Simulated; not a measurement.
# Hf4Si4Pd4, PBE: a self-consistent calculation at fixed positions

Program: an electronic-structure code (development build), plane waves with its own PAW datasets. The cell is strained, with displaced atoms. It was generated, and needn't be a real material.

## Input

Lengths are in Å, energies in eV and positions fractional. Keys for the starting density, mixing and convergence are left out.

```yaml
crystal:
  lattice:
    - [6.692087, 0.04523, -0.05114]
    - [0.02667, 3.901414, 0.068316]
    - [-0.058885, 0.133406, 7.740448]
  atoms:
    - { symbol: Hf, position: [0.988835, 0.207718, 0.182484] }
    - { symbol: Hf, position: [0.417034, 0.71649, 0.696727] }
    - { symbol: Hf, position: [0.526047, 0.197971, 0.321253] }
    - { symbol: Hf, position: [0.946051, 0.792757, 0.793298] }
    - { symbol: Si, position: [0.769991, 0.298742, 0.641758] }
    - { symbol: Si, position: [0.75238, 0.678533, 0.109199] }
    - { symbol: Si, position: [0.299606, 0.25962, 0.887726] }
    - { symbol: Si, position: [0.234475, 0.75653, 0.363836] }
    - { symbol: Pd, position: [0.126102, 0.225171, 0.548865] }
    - { symbol: Pd, position: [0.367141, 0.850581, 0.037282] }
    - { symbol: Pd, position: [0.673184, 0.256896, 0.939463] }
    - { symbol: Pd, position: [0.853288, 0.724073, 0.459158] }
kpoints:
  mp_grid: { grid: [3, 5, 3], shift: [0.5, 0.5, 0.0] }
magnetization:
  spin_polarized: false
scf:
  occupations: { method: fermi_dirac }
  lower_state_search: "off"
hamiltonian:
  pseudopotentials: { kind: paw }
  xc: pbe
basis:
  ecutwfc: 420
```

## Result

- Free energy: -93325.9832 eV per cell, -7777.1653 eV per atom (its zero depends on the PAW datasets)
- Energy extrapolated to zero smearing: -93325.9014 eV per cell
- Valence electrons: 192
- k-points at the start of the run: 23
- Spin: not polarised

Electrons near each atom are the smooth valence density's integral over a sphere (radii in Å: Hf 1.40, Si 1.40, Pd 1.40). The spheres may overlap, only waves up to 11 Å⁻¹ are summed, and the values aren't ionic charges.

| Atom | Electrons |
|---|---|
| Hf 1 | 24.03 |
| Hf 2 | 24.06 |
| Hf 3 | 23.85 |
| Hf 4 | 24.10 |
| Si 5 | 4.01 |
| Si 6 | 3.94 |
| Si 7 | 4.44 |
| Si 8 | 3.60 |
| Pd 9 | 17.55 |
| Pd 10 | 17.79 |
| Pd 11 | 17.78 |
| Pd 12 | 17.61 |

Long-wave Fourier components of the smooth valence density, as the integral over the cell of the density times exp(-iG·r), in electrons:

| h k l | d, Å | Re | Im |
|---|---|---|---|
| 0 0 1 | 7.736 | -1.46 | 5.61 |
| 1 0 0 | 6.691 | 4.67 | 5.48 |
| 1 0 -1 | 5.100 | -12.3 | 3.37 |
| 1 0 1 | 5.022 | -0.14 | 6.68 |
| 0 1 0 | 3.899 | 18.9 | -2.17 |
| 0 0 2 | 3.868 | -13.2 | 0.64 |
| 0 1 1 | 3.532 | -40.8 | -13.2 |
| 0 1 -1 | 3.434 | 57.8 | 6.68 |
| 1 1 0 | 3.390 | 9.67 | -6.51 |
| 1 0 -2 | 3.372 | 25.4 | 11.7 |
| 1 -1 0 | 3.349 | -4.90 | -4.13 |
| 2 0 0 | 3.345 | 42.2 | 27.3 |
| 1 0 2 | 3.326 | -27.7 | -10.9 |
| 1 1 1 | 3.131 | 21.1 | 3.19 |

This state isn't known to be the ground state.
